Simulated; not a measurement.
# Cu, BLYP: a self-consistent calculation at fixed positions

Program: an electronic-structure code (development build), plane waves with its own PAW datasets. The system is an isolated atom, molecule or cluster in a periodic box.

## Input

Lengths are in Å, energies in eV and positions fractional. Keys for the starting density, mixing and convergence are left out.

```yaml
crystal:
  lattice:
    - [8.776266, 0.0, 0.0]
    - [0.0, 8.478408, 0.0]
    - [0.0, 0.0, 8.712295]
  atoms:
    - { symbol: Cu, position: [0.5, 0.5, 0.5], spin: 1.0 }
kpoints:
  mp_grid: { grid: [1, 1, 1], shift: [0.0, 0.0, 0.0] }
magnetization:
  spin_polarized: true
scf:
  occupations: { method: fermi_dirac }
hamiltonian:
  pseudopotentials: { kind: paw }
  xc: blyp
basis:
  ecutwfc: 420
```

## Result

- Free energy: -6631.3956 eV per cell, -6631.3956 eV per atom (its zero depends on the PAW datasets)
- Energy extrapolated to zero smearing: -6631.3580 eV per cell
- Valence electrons: 19
- k-points at the start of the run: 1
- Spin: collinear
- Total spin moment of the cell: about 0.9 μB

Electrons near each atom are the smooth valence density's integral over a sphere (radii in Å: Cu 1.40). The spheres may overlap, only waves up to 11 Å⁻¹ are summed, and the values aren't ionic charges. The spin moments are the program's own, from other spheres that don't overlap.

| Atom | Electrons | Spin moment, μB |
|---|---|---|
| Cu 1 | 17.90 | 0.91 |

Long-wave Fourier components of the smooth valence density, as its integral over the cell times exp(-iG·r), in electrons:

| h k l | d, Å | Re | Im |
|---|---|---|---|
| 1 0 0 | 8.776 | -18.3 | 0.00 |
| 0 0 1 | 8.712 | -18.3 | 0.00 |
| 0 1 0 | 8.478 | -18.2 | 0.00 |
| 1 0 1 | 6.183 | 17.6 | 0.00 |
| 1 0 -1 | 6.183 | 17.6 | 0.00 |
| 1 1 0 | 6.098 | 17.6 | 0.00 |
| 1 -1 0 | 6.098 | 17.6 | 0.00 |
| 0 1 1 | 6.076 | 17.6 | 0.00 |
| 0 1 -1 | 6.076 | 17.6 | 0.00 |
| 1 1 1 | 4.996 | -17.0 | 0.00 |
| 1 1 -1 | 4.996 | -17.0 | 0.00 |
| 1 -1 1 | 4.996 | -17.0 | 0.00 |
| 1 -1 -1 | 4.996 | -17.0 | 0.00 |
| 2 0 0 | 4.388 | 16.6 | 0.00 |

This state isn't known to be the ground state.
